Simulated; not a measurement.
# W2Cu2O8, PBE: a self-consistent calculation at fixed positions

Program: an electronic-structure code (development build), plane waves with its own PAW datasets. The cell matches entry 4000807 of the Crystallography Open Database, at 0.962 times its volume per atom.

## Input

Lengths are in Å, energies in eV and positions fractional. Keys for the starting density, mixing and convergence are left out.

```yaml
crystal:
  lattice:
    - [4.48289822, 0.0, 0.0]
    - [0.01505156, 5.38992019, 0.0]
    - [0.27437272, -0.04365447, 4.90734242]
  atoms:
    - { symbol: W, position: [0.0, 0.1867, 0.25], spin: 1.0 }
    - { symbol: W, position: [0.0, 0.8133, 0.75], spin: -1.0 }
    - { symbol: Cu, position: [0.5, 0.6701, 0.25], spin: 1.0 }
    - { symbol: Cu, position: [0.5, 0.3299, 0.75], spin: -1.0 }
    - { symbol: O, position: [0.253, 0.397, 0.3852], spin: 0.0 }
    - { symbol: O, position: [0.747, 0.397, 0.1148], spin: 0.0 }
    - { symbol: O, position: [0.747, 0.603, 0.6148], spin: 0.0 }
    - { symbol: O, position: [0.253, 0.603, 0.8852], spin: 0.0 }
    - { symbol: O, position: [0.226, 0.897, 0.4263], spin: 0.0 }
    - { symbol: O, position: [0.774, 0.897, 0.0737], spin: 0.0 }
    - { symbol: O, position: [0.774, 0.103, 0.5737], spin: 0.0 }
    - { symbol: O, position: [0.226, 0.103, 0.9263], spin: 0.0 }
kpoints:
  mp_grid: { grid: [4, 4, 4], shift: [0.0, 0.5, 0.5] }
magnetization:
  spin_polarized: true
scf:
  occupations: { method: fermi_dirac, width: 0.0306 }
hamiltonian:
  pseudopotentials: { kind: paw }
  xc: pbe
total_charge: 2
basis:
  ecutwfc: 420
```

## Result

- Free energy: -38580.6849 eV per cell, -3215.0571 eV per atom (its zero depends on the PAW datasets)
- Energy extrapolated to zero smearing: -38580.6724 eV per cell
- Valence electrons: 112
- k-points at the start of the run: 32
- Spin: collinear
- Total spin moment of the cell: about 0.0 μB

Electrons near each atom are the smooth valence density's integral over a sphere (radii in Å: W 1.40, Cu 1.40, O 0.95). The spheres may overlap, only waves up to 11 Å⁻¹ are summed, and the values aren't ionic charges. The spin moments are the program's own, from other spheres that don't overlap.

| Atom | Electrons | Spin moment, μB |
|---|---|---|
| W 1 | 13.76 | 0.01 |
| W 2 | 13.76 | -0.01 |
| Cu 3 | 19.04 | 0.38 |
| Cu 4 | 19.04 | -0.38 |
| O 5 | 5.75 | -0.03 |
| O 6 | 5.75 | -0.03 |
| O 7 | 5.75 | 0.03 |
| O 8 | 5.75 | 0.03 |
| O 9 | 5.75 | 0.02 |
| O 10 | 5.75 | 0.02 |
| O 11 | 5.75 | -0.02 |
| O 12 | 5.75 | -0.02 |

Long-wave Fourier components of the smooth valence density, as its integral over the cell times exp(-iG·r), in electrons:

| h k l | d, Å | Re | Im |
|---|---|---|---|
| 0 1 0 | 5.390 | -7.97 | 0.00 |
| 1 0 0 | 4.476 | -10.3 | 0.00 |
| 0 1 -1 | 3.645 | -8.81 | 0.00 |
| 0 1 1 | 3.613 | 8.85 | 0.00 |
| 1 1 0 | 3.449 | 23.3 | 0.00 |
| 1 -1 0 | 3.438 | 23.3 | 0.00 |
| 1 -1 1 | 2.882 | 37.7 | 0.00 |
| 1 1 1 | 2.873 | -37.6 | 0.00 |
| 1 1 -1 | 2.773 | 34.0 | 0.00 |
| 1 -1 -1 | 2.753 | -33.8 | 0.00 |
| 0 2 0 | 2.695 | -14.5 | 0.00 |
| 0 0 2 | 2.454 | -25.9 | 0.00 |
| 0 2 -1 | 2.371 | 13.3 | 0.00 |
| 0 2 1 | 2.353 | -13.3 | 0.00 |

This state isn't known to be the ground state.
